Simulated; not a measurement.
# O4C4H2Li2, a composed functional: a self-consistent calculation at fixed positions

Program: an electronic-structure code (development build), plane waves with its own PAW datasets. The cell is strained, with displaced atoms. It was generated, and needn't be a real material.

## Input

Lengths are in Å, energies in eV and positions fractional. Keys for the starting density, mixing and convergence are left out.

```yaml
crystal:
  lattice:
    - [3.338578, 0.030276, 0.005431]
    - [1.011287, 4.851749, -0.013528]
    - [0.467517, 1.639621, 7.397819]
  atoms:
    - { symbol: O, position: [0.890265, 0.812986, 0.723752] }
    - { symbol: O, position: [0.109114, 0.185276, 0.280926] }
    - { symbol: O, position: [0.594192, 0.271397, 0.647369] }
    - { symbol: O, position: [0.39826, 0.729401, 0.355858] }
    - { symbol: C, position: [0.804165, 0.061416, 0.752392] }
    - { symbol: C, position: [0.20458, 0.931659, 0.248952] }
    - { symbol: C, position: [0.925256, 0.107886, 0.93316] }
    - { symbol: C, position: [0.068335, 0.895458, 0.064651] }
    - { symbol: H, position: [0.86038, 0.319609, 0.951747] }
    - { symbol: H, position: [0.142519, 0.682796, 0.054521] }
    - { symbol: Li, position: [0.43608, 0.677881, 0.62601] }
    - { symbol: Li, position: [0.559885, 0.323325, 0.378454] }
kpoints:
  mp_grid: { grid: [6, 4, 3], shift: [0.0, 0.0, 0.0] }
magnetization:
  spin_polarized: false
scf:
  occupations: { method: gaussian, width: 0.2165 }
  lower_state_search: "off"
hamiltonian:
  pseudopotentials: { kind: paw }
  xc:
    exchange: { pbe: { weight: 1.0, kappa: 0.694, mu: 0.1071 } }
    correlation: pbe
basis:
  ecutwfc: 420
```

## Result

- Free energy: -3648.3910 eV per cell, -304.0326 eV per atom (its zero depends on the PAW datasets)
- Energy extrapolated to zero smearing: -3648.3910 eV per cell
- Valence electrons: 48
- k-points at the start of the run: 38
- Spin: not polarised

Electrons near each atom are the smooth valence density's integral over a sphere (radii in Å: O 0.95, C 1.06, H 0.66, Li 1.40). The spheres may overlap, only waves up to 11 Å⁻¹ are summed, and the values aren't ionic charges.

| Atom | Electrons |
|---|---|
| O 1 | 5.96 |
| O 2 | 5.91 |
| O 3 | 5.95 |
| O 4 | 6.01 |
| C 5 | 5.53 |
| C 6 | 5.52 |
| C 7 | 4.66 |
| C 8 | 4.65 |
| H 9 | 0.89 |
| H 10 | 0.91 |
| Li 11 | 3.41 |
| Li 12 | 3.42 |

Long-wave Fourier components of the smooth valence density, as its integral over the cell times exp(-iG·r), in electrons:

| h k l | d, Å | Re | Im |
|---|---|---|---|
| 0 0 1 | 7.402 | -4.37 | 0.16 |
| 0 1 0 | 4.731 | 10.6 | 0.07 |
| 0 1 1 | 4.438 | 5.59 | 0.03 |
| 0 0 2 | 3.701 | -11.9 | 0.37 |
| 0 1 -1 | 3.650 | 5.00 | 0.07 |
| 0 1 2 | 3.273 | -4.23 | 0.06 |
| 1 0 0 | 3.262 | 2.87 | -0.18 |
| 1 0 1 | 3.006 | -3.37 | 0.27 |
| 1 1 0 | 2.985 | 14.2 | 0.16 |
| 1 0 -1 | 2.964 | 24.0 | 0.38 |
| 1 1 1 | 2.926 | -14.5 | 0.04 |
| 0 1 -2 | 2.654 | -4.50 | -0.27 |
| 1 1 -1 | 2.633 | 12.1 | 0.16 |
| 1 1 2 | 2.517 | 8.41 | 0.00 |

This state isn't known to be the ground state.
